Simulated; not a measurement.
# Gd2O2Br2, revPBE +U with spin-orbit coupling: a self-consistent calculation at fixed positions

Program: an electronic-structure code (development build), plane waves with its own PAW datasets. The cell is a known structure type with other elements put in, at an estimated volume. It was generated, and needn't be a real material.

## Input

Lengths are in Å, energies in eV and positions fractional. Keys for the starting density, mixing and convergence are left out.

```yaml
crystal:
  lattice:
    - [3.908344, 0.0, 0.0]
    - [0.0, 3.908344, 0.0]
    - [0.0, 0.0, 7.983021]
  atoms:
    - { symbol: Gd, position: [0.0, 0.5, 0.145], spin: 7, spin_axis: [0.0, 0.0, 1.0] }
    - { symbol: Gd, position: [0.5, 0.0, 0.855], spin: -7, spin_axis: [0.0, 0.0, 1.0] }
    - { symbol: O, position: [0.0, 0.0, 0.0] }
    - { symbol: O, position: [0.5, 0.5, 0.0] }
    - { symbol: Br, position: [0.0, 0.5, 0.66] }
    - { symbol: Br, position: [0.5, 0.0, 0.34] }
kpoints:
  mp_grid: { grid: [5, 5, 3], shift: [0.5, 0.5, 0.5] }
magnetization:
  noncollinear: true
  spin_orbit: true
scf:
  occupations: { method: fermi_dirac, width: 0.0336 }
hamiltonian:
  pseudopotentials: { kind: paw_fr }
  xc: revpbe
  hubbard:
    sites: [{ species: Gd, l: f, u_eff: 5.21 }]
    projectors: all-electron-ortho-atomic
basis:
  ecutwfc: 420
```

## Result

- Free energy: -25425.3176 eV per cell, -4237.5529 eV per atom (its zero depends on the PAW datasets)
- Energy extrapolated to zero smearing: -25425.3176 eV per cell
- Valence electrons: 62
- k-points at the start of the run: 13
- Spin: spinor wavefunctions
- Total spin moment of the cell: about (0.0, 0.0, 0.0) μB

Electrons near each atom are the smooth valence density's integral over a sphere (radii in Å: Gd 1.40, O 0.95, Br 1.40). The spheres may overlap, only waves up to 11 Å⁻¹ are summed, and the values aren't ionic charges. The spin moments are the program's own, under a smooth weight round each atom that overlaps its neighbours', so an atom can show some of a neighbour's spin and they needn't add up to the total.

| Atom | Electrons | Spin moment (x, y, z), μB |
|---|---|---|
| Gd 1 | 15.77 | 0.00, 0.00, 6.66 |
| Gd 2 | 15.77 | 0.00, 0.00, -6.66 |
| O 3 | 5.77 | 0.00, 0.00, 0.00 |
| O 4 | 5.77 | 0.00, 0.00, 0.00 |
| Br 5 | 6.14 | 0.00, 0.00, 0.01 |
| Br 6 | 6.14 | 0.00, 0.00, -0.01 |

Eigenvalues of the Hubbard occupation matrices (spin and orbital together):

- Gd 1 4f: 0.00 0.01 0.01 0.01 0.01 0.01 0.01 1.00 1.00 1.00 1.00 1.00 1.00 1.00
- Gd 2 4f: 0.00 0.01 0.01 0.01 0.01 0.01 0.01 1.00 1.00 1.00 1.00 1.00 1.00 1.00

Long-wave Fourier components of the smooth valence density, as its integral over the cell times exp(-iG·r), in electrons:

| h k l | d, Å | Re | Im |
|---|---|---|---|
| 0 0 1 | 7.983 | 24.9 | 0.00 |
| 0 0 2 | 3.991 | 0.58 | 0.00 |
| 0 1 1 | 3.510 | 0.00 | 12.2 |
| 0 1 -1 | 3.510 | 0.00 | -12.2 |
| 1 0 1 | 3.510 | 0.00 | -12.2 |
| 1 0 -1 | 3.510 | 0.00 | 12.2 |
| 0 1 2 | 2.793 | 0.00 | 23.5 |
| 0 1 -2 | 2.793 | 0.00 | -23.5 |
| 1 0 2 | 2.793 | 0.00 | -23.5 |
| 1 0 -2 | 2.793 | 0.00 | 23.5 |
| 1 1 0 | 2.764 | -15.5 | 0.00 |
| 1 -1 0 | 2.764 | -15.5 | 0.00 |
| 0 0 3 | 2.661 | -4.52 | 0.00 |
| 1 1 1 | 2.612 | -0.71 | 0.00 |

This state isn't known to be the ground state.
